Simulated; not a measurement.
# NaO3Fe2, r2SCAN with spin-orbit coupling: a self-consistent calculation at fixed positions

Program: an electronic-structure code (development build), plane waves with its own PAW datasets. The cell is strained, with displaced atoms. It was generated, and needn't be a real material.

## Input

Lengths are in Å, energies in eV and positions fractional. Keys for the starting density, mixing and convergence are left out.

```yaml
crystal:
  lattice:
    - [2.890089, -0.072855, 0.049637]
    - [-1.508138, 2.566933, 0.022725]
    - [0.126706, 0.140138, 7.619935]
  atoms:
    - { symbol: Na, position: [0.994453, 0.977951, 0.513394] }
    - { symbol: O, position: [0.365314, 0.656557, 0.665543] }
    - { symbol: O, position: [0.663054, 0.337722, 0.333832] }
    - { symbol: O, position: [0.029948, 0.014321, 0.998353] }
    - { symbol: Fe, position: [0.313837, 0.64351, 0.170068], spin: 4, spin_axis: [0.01662, 0.01839, 0.99969] }
    - { symbol: Fe, position: [0.661907, 0.356877, 0.828878], spin: -4, spin_axis: [0.01662, 0.01839, 0.99969] }
kpoints:
  mp_grid: { grid: [7, 7, 3], shift: [0.5, 0.5, 0.0] }
magnetization:
  noncollinear: true
  spin_orbit: true
scf:
  occupations: { method: fermi_dirac, width: 0.1406 }
hamiltonian:
  pseudopotentials: { kind: paw_fr }
  xc: r2scan
basis:
  ecutwfc: 500
```

## Result

- Free energy: -12163.8407 eV per cell, -2027.3068 eV per atom (its zero depends on the PAW datasets)
- Energy extrapolated to zero smearing: -12163.7626 eV per cell
- Valence electrons: 59
- k-points at the start of the run: 147
- Spin: spinor wavefunctions
- Total spin moment of the cell: about (0.0, 0.0, 0.1) μB

Electrons near each atom are the smooth valence density's integral over a sphere (radii in Å: Na 1.40, O 0.95, Fe 1.40). The spheres may overlap, only waves up to 11 Å⁻¹ are summed, and the values aren't ionic charges. The spin moments are the program's own, under a smooth weight round each atom that overlaps its neighbours', so an atom can show some of a neighbour's spin and they needn't add up to the total.

| Atom | Electrons | Spin moment (x, y, z), μB |
|---|---|---|
| Na 1 | 9.41 | 0.00, 0.00, -0.02 |
| O 2 | 5.77 | -0.01, -0.01, -0.62 |
| O 3 | 5.73 | 0.01, 0.01, 0.65 |
| O 4 | 5.80 | 0.00, 0.00, -0.04 |
| Fe 5 | 15.62 | 0.06, 0.07, 3.67 |
| Fe 6 | 15.74 | -0.06, -0.07, -3.63 |

Long-wave Fourier components of the smooth valence density, as its integral over the cell times exp(-iG·r), in electrons:

| h k l | d, Å | Re | Im |
|---|---|---|---|
| 0 0 1 | 7.612 | 5.70 | 0.81 |
| 0 0 2 | 3.806 | -6.43 | -1.23 |
| 1 -1 0 | 2.563 | -1.07 | -1.38 |
| 0 0 3 | 2.538 | -14.3 | 1.51 |
| 0 1 0 | 2.527 | -6.84 | 0.45 |
| 1 0 0 | 2.453 | -3.82 | -0.81 |
| 1 -1 1 | 2.438 | 4.98 | 2.25 |
| 0 1 1 | 2.426 | 1.94 | -0.70 |
| 1 -1 -1 | 2.421 | -14.4 | -2.59 |
| 0 1 -1 | 2.371 | -13.8 | -1.49 |
| 1 0 1 | 2.368 | -14.2 | -2.57 |
| 1 0 -1 | 2.302 | 5.44 | -0.34 |
| 0 1 2 | 2.143 | 33.4 | -0.15 |
| 1 -1 2 | 2.138 | 32.9 | -0.94 |

This state isn't known to be the ground state.
